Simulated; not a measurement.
# LuH2, PBE: a self-consistent calculation at fixed positions

Program: an electronic-structure code (development build), plane waves with its own PAW datasets. The cell matches entry 9009021 of the Crystallography Open Database, at 0.987 times its volume per atom.

## Input

Lengths are in Å, energies in eV and positions fractional. Keys for the starting density, mixing and convergence are left out.

```yaml
crystal:
  lattice:
    - [0.0, 2.505787, 2.505787]
    - [2.505787, 0.0, 2.505787]
    - [2.505787, 2.505787, 0.0]
  atoms:
    - { symbol: Lu, position: [0.0, 0.0, 0.0] }
    - { symbol: H, position: [0.25, 0.25, 0.25] }
    - { symbol: H, position: [0.75, 0.75, 0.75] }
kpoints:
  mp_grid: { grid: [6, 6, 6], shift: [0.0, 0.0, 0.0] }
magnetization:
  spin_polarized: false
scf:
  occupations: { method: gaussian, width: 0.0473 }
  lower_state_search: "off"
hamiltonian:
  pseudopotentials: { kind: paw }
  xc: pbe
basis:
  ecutwfc: 420
```

## Result

- Free energy: -14766.1403 eV per cell, -4922.0468 eV per atom (its zero depends on the PAW datasets)
- Energy extrapolated to zero smearing: -14766.1396 eV per cell
- Valence electrons: 27
- k-points at the start of the run: 16
- Spin: not polarised

Electrons near each atom are the smooth valence density's integral over a sphere (radii in Å: Lu 1.40, H 0.66). The spheres may overlap, only waves up to 11 Å⁻¹ are summed, and the values aren't ionic charges.

| Atom | Electrons |
|---|---|
| Lu 1 | 22.97 |
| H 2 | 0.71 |
| H 3 | 0.71 |

Long-wave Fourier components of the smooth valence density, as its integral over the cell times exp(-iG·r), in electrons:

| h k l | d, Å | Re | Im |
|---|---|---|---|
| 0 0 1 | 2.893 | 16.8 | 0.00 |
| 0 1 0 | 2.893 | 16.8 | 0.00 |
| 1 0 0 | 2.893 | 16.8 | 0.00 |
| 1 1 1 | 2.893 | 16.8 | 0.00 |
| 0 1 1 | 2.506 | 14.0 | 0.00 |
| 1 0 1 | 2.506 | 14.0 | 0.00 |
| 1 1 0 | 2.506 | 14.0 | 0.00 |
| 0 1 -1 | 1.772 | 11.8 | 0.00 |
| 1 0 -1 | 1.772 | 11.8 | 0.00 |
| 1 1 2 | 1.772 | 11.8 | 0.00 |
| 1 2 1 | 1.772 | 11.8 | 0.00 |
| 1 -1 0 | 1.772 | 11.8 | 0.00 |
| 2 1 1 | 1.772 | 11.8 | 0.00 |
| 0 1 2 | 1.511 | 8.66 | 0.00 |

This state isn't known to be the ground state.
